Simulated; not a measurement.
# Ta3O3, a composed functional: a self-consistent calculation at fixed positions

Program: an electronic-structure code (development build), plane waves with its own PAW datasets. The cell is a known structure type with other elements put in, then strained and with its atoms displaced. It was generated, and needn't be a real material.

## Input

Lengths are in Å, energies in eV and positions fractional. Keys for the starting density, mixing and convergence are left out.

```yaml
crystal:
  lattice:
    - [5.023369, -0.04023, -0.032344]
    - [-2.546524, 4.441732, 0.026709]
    - [-0.018119, 0.006816, 2.877368]
  atoms:
    - { symbol: Ta, position: [0.992852, 0.998103, 0.003671] }
    - { symbol: Ta, position: [0.330904, 0.660573, 0.496748] }
    - { symbol: Ta, position: [0.657284, 0.318292, 0.505979] }
    - { symbol: O, position: [0.495844, 0.993487, 0.000288] }
    - { symbol: O, position: [0.507238, 0.504231, 0.999858] }
    - { symbol: O, position: [0.002586, 0.50035, 0.00487] }
kpoints:
  mp_grid: { grid: [4, 4, 6], shift: [0.5, 0.0, 0.0] }
magnetization:
  spin_polarized: false
scf:
  occupations: { method: fermi_dirac, width: 0.0344 }
  lower_state_search: "off"
hamiltonian:
  pseudopotentials: { kind: paw }
  xc: { exchange: r2scan, correlation: pbe }
basis:
  ecutwfc: 500
```

## Result

- Free energy: -31531.6292 eV per cell, -5255.2715 eV per atom (its zero depends on the PAW datasets)
- Energy extrapolated to zero smearing: -31531.6233 eV per cell
- Valence electrons: 57
- k-points at the start of the run: 48
- Spin: not polarised

Electrons near each atom are the smooth valence density's integral over a sphere (radii in Å: Ta 1.40, O 0.95). The spheres may overlap, only waves up to 11 Å⁻¹ are summed, and the values aren't ionic charges.

| Atom | Electrons |
|---|---|
| Ta 1 | 11.15 |
| Ta 2 | 12.06 |
| Ta 3 | 12.00 |
| O 4 | 6.01 |
| O 5 | 5.99 |
| O 6 | 6.00 |

Long-wave Fourier components of the smooth valence density, as its integral over the cell times exp(-iG·r), in electrons:

| h k l | d, Å | Re | Im |
|---|---|---|---|
| 0 1 0 | 4.421 | -4.53 | -0.12 |
| 1 -1 0 | 4.397 | -5.10 | 0.63 |
| 1 0 0 | 4.338 | -5.31 | 0.08 |
| 0 0 1 | 2.877 | 6.08 | -0.17 |
| 1 -2 0 | 2.560 | 12.1 | -0.75 |
| 1 1 0 | 2.525 | 11.7 | 0.92 |
| 2 -1 0 | 2.511 | 11.6 | 0.91 |
| 1 -1 -1 | 2.422 | 5.69 | 0.08 |
| 0 1 1 | 2.417 | 5.85 | 0.61 |
| 1 0 -1 | 2.407 | 6.24 | 0.69 |
| 0 1 -1 | 2.406 | 5.27 | 0.67 |
| 1 -1 1 | 2.393 | 6.03 | 0.01 |
| 1 0 1 | 2.388 | 5.65 | 0.14 |
| 0 2 0 | 2.211 | 9.95 | -0.44 |

This state isn't known to be the ground state.
